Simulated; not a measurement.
# Si4Sn4La2, a composed functional: a self-consistent calculation at fixed positions

Program: an electronic-structure code (development build), plane waves with its own PAW datasets. The cell is a known structure type with other elements put in, at an estimated volume. It was generated, and needn't be a real material.

## Input

Lengths are in Å, energies in eV and positions fractional. Keys for the starting density, mixing and convergence are left out.

```yaml
crystal:
  lattice:
    - [0.0, 4.392848, 0.0]
    - [4.488902, 0.0, 0.0]
    - [2.244451, 2.196424, -11.147546]
  atoms:
    - { symbol: Si, position: [0.606, 0.356, 0.288] }
    - { symbol: Si, position: [0.394, 0.644, 0.712] }
    - { symbol: Sn, position: [0.9629, 0.7129, 0.5742] }
    - { symbol: Sn, position: [0.0371, 0.2871, 0.4258] }
    - { symbol: Sn, position: [0.4619, 0.2119, 0.5762] }
    - { symbol: Sn, position: [0.5381, 0.7881, 0.4238] }
    - { symbol: La, position: [0.165, 0.915, 0.17] }
    - { symbol: La, position: [0.835, 0.085, 0.83] }
    - { symbol: Si, position: [0.716, 0.466, 0.068] }
    - { symbol: Si, position: [0.284, 0.534, 0.932] }
kpoints:
  mp_grid: { grid: [4, 4, 2], shift: [0.0, 0.5, 0.0] }
magnetization:
  spin_polarized: false
scf:
  occupations: { method: fermi_dirac }
  lower_state_search: "off"
hamiltonian:
  pseudopotentials: { kind: paw }
  xc:
    exchange: { pbe: { weight: 1.0, kappa: 0.974, mu: 0.1348 } }
    correlation: pbesol
basis:
  ecutwfc: 420
```

## Result

- Free energy: -38689.0319 eV per cell, -3868.9032 eV per atom (its zero depends on the PAW datasets)
- Energy extrapolated to zero smearing: -38688.9365 eV per cell
- Valence electrons: 94
- k-points at the start of the run: 16
- Spin: not polarised

Electrons near each atom are the smooth valence density's integral over a sphere (radii in Å: Si 1.40, Sn 1.40, La 1.40). The spheres may overlap, only waves up to 11 Å⁻¹ are summed, and the values aren't ionic charges.

| Atom | Electrons |
|---|---|
| Si 1 | 3.43 |
| Si 2 | 3.43 |
| Sn 3 | 12.62 |
| Sn 4 | 12.62 |
| Sn 5 | 12.62 |
| Sn 6 | 12.62 |
| La 7 | 8.17 |
| La 8 | 8.17 |
| Si 9 | 3.17 |
| Si 10 | 3.17 |

Long-wave Fourier components of the smooth valence density, as its integral over the cell times exp(-iG·r), in electrons:

| h k l | d, Å | Re | Im |
|---|---|---|---|
| 0 0 1 | 11.148 | -32.8 | 0.00 |
| 0 0 2 | 5.574 | 17.6 | 0.00 |
| 0 1 0 | 4.401 | 4.25 | 0.00 |
| 0 1 1 | 4.401 | 4.24 | 0.00 |
| 1 0 0 | 4.310 | 2.18 | 0.00 |
| 1 0 1 | 4.310 | -2.20 | 0.00 |
| 0 1 2 | 3.842 | -0.18 | 0.00 |
| 0 1 -1 | 3.842 | -0.18 | 0.00 |
| 1 0 2 | 3.782 | -7.15 | 0.00 |
| 1 0 -1 | 3.782 | 7.15 | 0.00 |
| 0 0 3 | 3.716 | -13.5 | 0.00 |
| 0 1 3 | 3.163 | -8.10 | 0.00 |
| 0 1 -2 | 3.163 | -8.11 | 0.00 |
| 1 0 3 | 3.129 | -4.59 | 0.00 |

This state isn't known to be the ground state.
